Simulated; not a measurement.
# Ge2O10Na2Nb2, r2SCAN: a self-consistent calculation at fixed positions

Program: an electronic-structure code (development build), plane waves with its own PAW datasets. The cell is a known structure type with other elements put in, at an estimated volume. It was generated, and needn't be a real material.

## Input

Lengths are in Å, energies in eV and positions fractional. Keys for the starting density, mixing and convergence are left out.

```yaml
crystal:
  lattice:
    - [3.446702, 4.490195, 0.0]
    - [3.446702, -4.490195, 0.0]
    - [3.132172, 0.0, -6.763142]
  atoms:
    - { symbol: Ge, position: [0.3175, 0.6825, 0.75] }
    - { symbol: Ge, position: [0.6825, 0.3175, 0.25] }
    - { symbol: O, position: [0.3034, 0.893, 0.8873] }
    - { symbol: O, position: [0.107, 0.6966, 0.6127] }
    - { symbol: O, position: [0.6966, 0.107, 0.1127] }
    - { symbol: O, position: [0.893, 0.3034, 0.3873] }
    - { symbol: Na, position: [0.3301, 0.6699, 0.25] }
    - { symbol: Na, position: [0.6699, 0.3301, 0.75] }
    - { symbol: O, position: [0.0646, 0.9354, 0.25] }
    - { symbol: O, position: [0.9354, 0.0646, 0.75] }
    - { symbol: Nb, position: [0.0, 0.0, 0.0] }
    - { symbol: Nb, position: [0.0, 0.0, 0.5] }
    - { symbol: O, position: [0.6338, 0.7566, 0.5891] }
    - { symbol: O, position: [0.2434, 0.3662, 0.9109] }
    - { symbol: O, position: [0.3662, 0.2434, 0.4109] }
    - { symbol: O, position: [0.7566, 0.6338, 0.0891] }
kpoints:
  mp_grid: { grid: [4, 4, 3], shift: [0.5, 0.5, 0.0] }
magnetization:
  spin_polarized: false
scf:
  occupations: { method: fermi_dirac }
  lower_state_search: "off"
hamiltonian:
  pseudopotentials: { kind: paw }
  xc: r2scan
basis:
  ecutwfc: 500
```

## Result

- Free energy: -26408.4715 eV per cell, -1650.5295 eV per atom (its zero depends on the PAW datasets)
- Energy extrapolated to zero smearing: -26408.4715 eV per cell
- Valence electrons: 132
- k-points at the start of the run: 16
- Spin: not polarised

Electrons near each atom are the smooth valence density's integral over a sphere (radii in Å: Ge 1.40, O 0.95, Na 1.40, Nb 1.40). The spheres may overlap, only waves up to 11 Å⁻¹ are summed, and the values aren't ionic charges.

| Atom | Electrons |
|---|---|
| Ge 1 | 14.89 |
| Ge 2 | 14.89 |
| O 3 | 5.81 |
| O 4 | 5.81 |
| O 5 | 5.81 |
| O 6 | 5.81 |
| Na 7 | 8.29 |
| Na 8 | 8.29 |
| O 9 | 5.82 |
| O 10 | 5.82 |
| Nb 11 | 11.85 |
| Nb 12 | 11.85 |
| O 13 | 5.82 |
| O 14 | 5.82 |
| O 15 | 5.82 |
| O 16 | 5.82 |

Long-wave Fourier components of the smooth valence density, as its integral over the cell times exp(-iG·r), in electrons:

| h k l | d, Å | Re | Im |
|---|---|---|---|
| 0 1 0 | 5.133 | 10.6 | 0.00 |
| 1 0 0 | 5.133 | 10.6 | 0.00 |
| 0 1 1 | 5.003 | -13.2 | 0.00 |
| 1 0 1 | 5.003 | 13.2 | 0.00 |
| 1 -1 0 | 4.490 | -0.22 | 0.00 |
| 1 -1 -1 | 3.741 | 11.4 | 0.00 |
| 1 -1 1 | 3.741 | -11.4 | 0.00 |
| 0 1 -1 | 3.542 | 16.2 | 0.00 |
| 1 0 -1 | 3.542 | -16.2 | 0.00 |
| 0 1 2 | 3.417 | 37.2 | 0.00 |
| 1 0 2 | 3.417 | 37.2 | 0.00 |
| 0 0 2 | 3.382 | -17.6 | 0.00 |
| 1 1 0 | 3.128 | 47.5 | 0.00 |
| 1 1 2 | 3.012 | -26.9 | 0.00 |

This state isn't known to be the ground state.
